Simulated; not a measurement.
# F6NiSn, LDA: a self-consistent calculation at fixed positions

Program: an electronic-structure code (development build), plane waves with its own PAW datasets. The cell is a known structure type with other elements put in, at an estimated volume. It was generated, and needn't be a real material.

## Input

Lengths are in Å, energies in eV and positions fractional. Keys for the starting density, mixing and convergence are left out.

```yaml
crystal:
  lattice:
    - [5.327961, 0.0, 0.0]
    - [-2.663981, 4.614156, 0.0]
    - [-2.663981, 1.538052, 4.739227]
  atoms:
    - { symbol: F, position: [0.421, 0.981, 0.249] }
    - { symbol: F, position: [0.019, 0.191, 0.249] }
    - { symbol: F, position: [0.809, 0.579, 0.249] }
    - { symbol: F, position: [0.579, 0.019, 0.751] }
    - { symbol: F, position: [0.981, 0.809, 0.751] }
    - { symbol: F, position: [0.191, 0.421, 0.751] }
    - { symbol: Ni, position: [0.5, 0.5, 0.5] }
    - { symbol: Sn, position: [0.0, 0.0, 0.0] }
kpoints:
  mp_grid: { grid: [4, 4, 4], shift: [0.0, 0.0, 0.5] }
magnetization:
  spin_polarized: true
  magnetic_field: -258.53
scf:
  occupations: { method: methfessel_paxton, width: 0.0556 }
hamiltonian:
  pseudopotentials: { kind: paw }
  xc: lda
basis:
  ecutwfc: 420
```

## Result

- Free energy: -16412.0221 eV per cell, -2051.5028 eV per atom (its zero depends on the PAW datasets)
- Energy extrapolated to zero smearing: -16412.0221 eV per cell
- Valence electrons: 74
- k-points at the start of the run: 32 (the crystal's symmetry wasn't imposed)
- Spin: collinear
- Total spin moment of the cell: about -2.0 μB

Electrons near each atom are the smooth valence density's integral over a sphere (radii in Å: F 0.96, Ni 1.38, Sn 1.40). The spheres may overlap, only waves up to 11 Å⁻¹ are summed, and the values aren't ionic charges. The spin moments are the program's own, from other spheres that don't overlap.

| Atom | Electrons | Spin moment, μB |
|---|---|---|
| F 1 | 6.62 | -0.05 |
| F 2 | 6.62 | -0.05 |
| F 3 | 6.62 | -0.05 |
| F 4 | 6.62 | -0.05 |
| F 5 | 6.62 | -0.05 |
| F 6 | 6.62 | -0.05 |
| Ni 7 | 16.43 | -1.66 |
| Sn 8 | 12.60 | 0.00 |

Long-wave Fourier components of the smooth valence density, as its integral over the cell times exp(-iG·r), in electrons:

| h k l | d, Å | Re | Im |
|---|---|---|---|
| 0 0 1 | 4.739 | -4.70 | 0.00 |
| 0 1 0 | 4.389 | 0.97 | 0.00 |
| 1 -1 -1 | 4.389 | 0.97 | 0.00 |
| 1 0 0 | 4.389 | 0.97 | 0.00 |
| 0 1 1 | 3.870 | 20.0 | 0.00 |
| 1 -1 0 | 3.870 | 20.0 | 0.00 |
| 1 0 -1 | 3.870 | 20.0 | 0.00 |
| 0 1 -1 | 2.816 | 24.1 | 0.00 |
| 1 -1 -2 | 2.816 | 24.1 | 0.00 |
| 1 0 1 | 2.816 | 24.1 | 0.00 |
| 1 -2 -1 | 2.664 | 6.43 | 0.00 |
| 1 1 0 | 2.664 | 6.43 | 0.00 |
| 2 -1 -1 | 2.664 | 6.43 | 0.00 |
| 0 1 2 | 2.421 | -9.94 | 0.00 |

This state isn't known to be the ground state.
